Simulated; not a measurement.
# AuF5Nb, a composed functional +U: a self-consistent calculation at fixed positions

Program: an electronic-structure code (development build), plane waves with its own PAW datasets. The cell is a crystal's, with a point defect. It was generated, and needn't be a real material.

## Input

Lengths are in Å, energies in eV and positions fractional. Keys for the starting density, mixing and convergence are left out.

```yaml
crystal:
  lattice:
    - [3.68272, 2.124605, 2.511096]
    - [-3.673899, 2.097905, 2.520629]
    - [-0.018712, -4.252591, 2.540969]
  atoms:
    - { symbol: Au, position: [0.005332, 0.007347, 0.005951] }
    - { symbol: F, position: [0.211319, 0.577486, 0.305287] }
    - { symbol: F, position: [0.305227, 0.209665, 0.573917] }
    - { symbol: F, position: [0.79627, 0.425027, 0.692888] }
    - { symbol: F, position: [0.692848, 0.7927, 0.420133] }
    - { symbol: F, position: [0.409315, 0.669824, 0.790846] }
    - { symbol: Nb, position: [0.503884, 0.504354, 0.49485] }
kpoints:
  mp_grid: { grid: [4, 4, 4], shift: [0.5, 0.5, 0.5] }
magnetization:
  spin_polarized: false
scf:
  occupations: { method: cold, width: 0.1042 }
  lower_state_search: "off"
hamiltonian:
  pseudopotentials: { kind: paw }
  xc: { exchange: b88, correlation: pbe }
  hubbard:
    projectors: all-electron-ortho-atomic
    sites: [{ species: Nb, l: d, u_eff: 1.6 }]
basis:
  ecutwfc: 420
```

## Result

- Free energy: -21803.1687 eV per cell, -3114.7384 eV per atom (its zero depends on the PAW datasets)
- Energy extrapolated to zero smearing: -21803.1658 eV per cell
- Valence electrons: 67
- k-points at the start of the run: 32
- Spin: not polarised

Electrons near each atom are the smooth valence density's integral over a sphere (radii in Å: Au 1.40, F 0.96, Nb 1.40). The spheres may overlap, only waves up to 11 Å⁻¹ are summed, and the values aren't ionic charges.

| Atom | Electrons |
|---|---|
| Au 1 | 17.59 |
| F 2 | 6.86 |
| F 3 | 6.84 |
| F 4 | 6.84 |
| F 5 | 6.88 |
| F 6 | 6.83 |
| Nb 7 | 14.30 |

Eigenvalues of the Hubbard occupation matrices (for one spin):

- Nb 7 4d: 0.25 0.26 0.28 0.29 0.33

Long-wave Fourier components of the smooth valence density, as its integral over the cell times exp(-iG·r), in electrons:

| h k l | d, Å | Re | Im |
|---|---|---|---|
| 0 0 1 | 4.891 | -7.98 | 5.19 |
| 1 0 0 | 4.868 | -0.14 | -3.93 |
| 0 1 0 | 4.861 | -4.90 | 5.22 |
| 1 0 -1 | 3.687 | 25.5 | 3.52 |
| 1 -1 0 | 3.678 | 22.9 | 6.50 |
| 0 1 -1 | 3.664 | 16.3 | 3.82 |
| 0 1 1 | 3.266 | 25.3 | -2.52 |
| 1 0 1 | 3.254 | 18.5 | -5.89 |
| 1 1 0 | 3.243 | 15.6 | -4.18 |
| 1 -1 -1 | 2.950 | -5.66 | 2.65 |
| 1 -1 1 | 2.929 | 4.94 | 0.27 |
| 1 1 -1 | 2.925 | 3.15 | -5.03 |
| 1 1 1 | 2.524 | 24.2 | 2.55 |
| 0 0 2 | 2.445 | 8.89 | 2.03 |

This state isn't known to be the ground state.
